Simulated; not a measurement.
# Ho3Ag2Ge3, PBE: a self-consistent calculation at fixed positions

Program: an electronic-structure code (development build), plane waves with its own PAW datasets. The cell is a crystal's, with a point defect. It was generated, and needn't be a real material.

## Input

Lengths are in Å, energies in eV and positions fractional. Keys for the starting density, mixing and convergence are left out.

```yaml
crystal:
  lattice:
    - [7.150584, -0.036629, 0.024651]
    - [-3.607013, 6.209961, 0.001112]
    - [0.014563, 0.009167, 4.237989]
  atoms:
    - { symbol: Ho, position: [0.546334, 0.965499, 0.031253] }
    - { symbol: Ho, position: [0.405826, 0.358586, 0.977498] }
    - { symbol: Ho, position: [0.991604, 0.567198, 0.045404] }
    - { symbol: Ag, position: [0.668587, 0.30304, 0.537994] }
    - { symbol: Ag, position: [0.946475, 0.960743, 0.92879] }
    - { symbol: Ge, position: [0.255981, 0.035664, 0.440089] }
    - { symbol: Ge, position: [0.701183, 0.704953, 0.56352] }
    - { symbol: Ge, position: [0.969721, 0.212656, 0.464423] }
kpoints:
  mp_grid: { grid: [3, 3, 4], shift: [0.0, 0.5, 0.5] }
magnetization:
  spin_polarized: false
scf:
  occupations: { method: fermi_dirac }
  lower_state_search: "off"
hamiltonian:
  pseudopotentials: { kind: paw }
  xc: pbe
basis:
  ecutwfc: 420
```

## Result

- Free energy: -62018.9310 eV per cell, -7752.3664 eV per atom (its zero depends on the PAW datasets)
- Energy extrapolated to zero smearing: -62017.8980 eV per cell
- Valence electrons: 143
- k-points at the start of the run: 18
- Spin: not polarised

Electrons near each atom are the smooth valence density's integral over a sphere (radii in Å: Ho 1.40, Ag 1.40, Ge 1.40). The spheres may overlap, only waves up to 11 Å⁻¹ are summed, and the values aren't ionic charges.

| Atom | Electrons |
|---|---|
| Ho 1 | 18.95 |
| Ho 2 | 18.99 |
| Ho 3 | 18.91 |
| Ag 4 | 18.35 |
| Ag 5 | 18.28 |
| Ge 6 | 12.93 |
| Ge 7 | 12.93 |
| Ge 8 | 12.87 |

Long-wave Fourier components of the smooth valence density, as its integral over the cell times exp(-iG·r), in electrons:

| h k l | d, Å | Re | Im |
|---|---|---|---|
| 1 -1 0 | 6.220 | 6.33 | -15.7 |
| 0 1 0 | 6.191 | 12.2 | -17.8 |
| 1 0 0 | 6.165 | 1.22 | 18.3 |
| 0 0 1 | 4.238 | 14.7 | 2.42 |
| 1 -2 0 | 3.591 | 10.7 | 11.1 |
| 2 -1 0 | 3.575 | -5.93 | -1.04 |
| 1 1 0 | 3.559 | -9.35 | 5.98 |
| 1 -1 1 | 3.508 | -1.31 | 22.0 |
| 1 0 1 | 3.506 | -10.2 | -14.6 |
| 0 1 1 | 3.504 | -1.99 | 15.1 |
| 1 -1 -1 | 3.496 | -2.23 | -8.89 |
| 0 1 -1 | 3.490 | 0.88 | 17.2 |
| 1 0 -1 | 3.479 | 9.71 | -9.65 |
| 2 -2 0 | 3.110 | 28.8 | 4.68 |

This state isn't known to be the ground state.
